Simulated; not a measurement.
# C2B2O6, a composed functional: a self-consistent calculation at fixed positions

Program: an electronic-structure code (development build), plane waves with its own PAW datasets. The cell is a known structure type with other elements put in, at an estimated volume. It was generated, and needn't be a real material.

## Input

Lengths are in Å, energies in eV and positions fractional. Keys for the starting density, mixing and convergence are left out.

```yaml
crystal:
  lattice:
    - [4.221857, 0.0, 0.0]
    - [-2.110928, 3.656241, 0.0]
    - [-2.110928, 1.218747, 4.333338]
  atoms:
    - { symbol: C, position: [0.0, 0.0, 0.0] }
    - { symbol: C, position: [0.5, 0.5, 0.5] }
    - { symbol: B, position: [0.25, 0.75, 0.75] }
    - { symbol: B, position: [0.75, 0.25, 0.25] }
    - { symbol: O, position: [0.94096, 0.75, 0.75] }
    - { symbol: O, position: [0.25, 0.44096, 0.75] }
    - { symbol: O, position: [0.55904, 0.05904, 0.75] }
    - { symbol: O, position: [0.05904, 0.25, 0.25] }
    - { symbol: O, position: [0.75, 0.55904, 0.25] }
    - { symbol: O, position: [0.44096, 0.94096, 0.25] }
kpoints:
  mp_grid: { grid: [5, 5, 4], shift: [0.0, 0.0, 0.0] }
magnetization:
  spin_polarized: false
scf:
  occupations: { method: cold, width: 0.2363 }
  lower_state_search: "off"
hamiltonian:
  pseudopotentials: { kind: paw }
  xc: { exchange: r2scan, correlation: pbe }
basis:
  ecutwfc: 500
```

## Result

- Free energy: -4213.2885 eV per cell, -421.3288 eV per atom (its zero depends on the PAW datasets)
- Energy extrapolated to zero smearing: -4213.2856 eV per cell
- Valence electrons: 50
- k-points at the start of the run: 33
- Spin: not polarised

Electrons near each atom are the smooth valence density's integral over a sphere (radii in Å: C 1.06, B 1.15, O 0.95). The spheres may overlap, only waves up to 11 Å⁻¹ are summed, and the values aren't ionic charges.

| Atom | Electrons |
|---|---|
| C 1 | 3.30 |
| C 2 | 3.30 |
| B 3 | 6.31 |
| B 4 | 6.31 |
| O 5 | 5.95 |
| O 6 | 5.95 |
| O 7 | 5.95 |
| O 8 | 5.95 |
| O 9 | 5.95 |
| O 10 | 5.95 |

Long-wave Fourier components of the smooth valence density, as its integral over the cell times exp(-iG·r), in electrons:

| h k l | d, Å | Re | Im |
|---|---|---|---|
| 1 0 -1 | 3.187 | -0.94 | 0.00 |
| 0 1 1 | 3.187 | -0.94 | 0.00 |
| 1 -1 0 | 3.187 | -0.94 | 0.00 |
| 1 0 1 | 2.429 | 6.62 | 0.00 |
| 0 1 -1 | 2.429 | 6.62 | 0.00 |
| 1 -1 -2 | 2.429 | 6.62 | 0.00 |
| 0 0 2 | 2.167 | -19.3 | 0.00 |
| 1 1 0 | 2.111 | -6.21 | 0.00 |
| 1 -2 -1 | 2.111 | -6.21 | 0.00 |
| 2 -1 -1 | 2.111 | -6.21 | 0.00 |
| 1 1 1 | 1.898 | -14.4 | 0.00 |
| 1 -2 0 | 1.898 | -14.4 | 0.00 |
| 2 -1 0 | 1.898 | 14.4 | 0.00 |
| 2 -1 -2 | 1.898 | -14.4 | 0.00 |

This state isn't known to be the ground state.
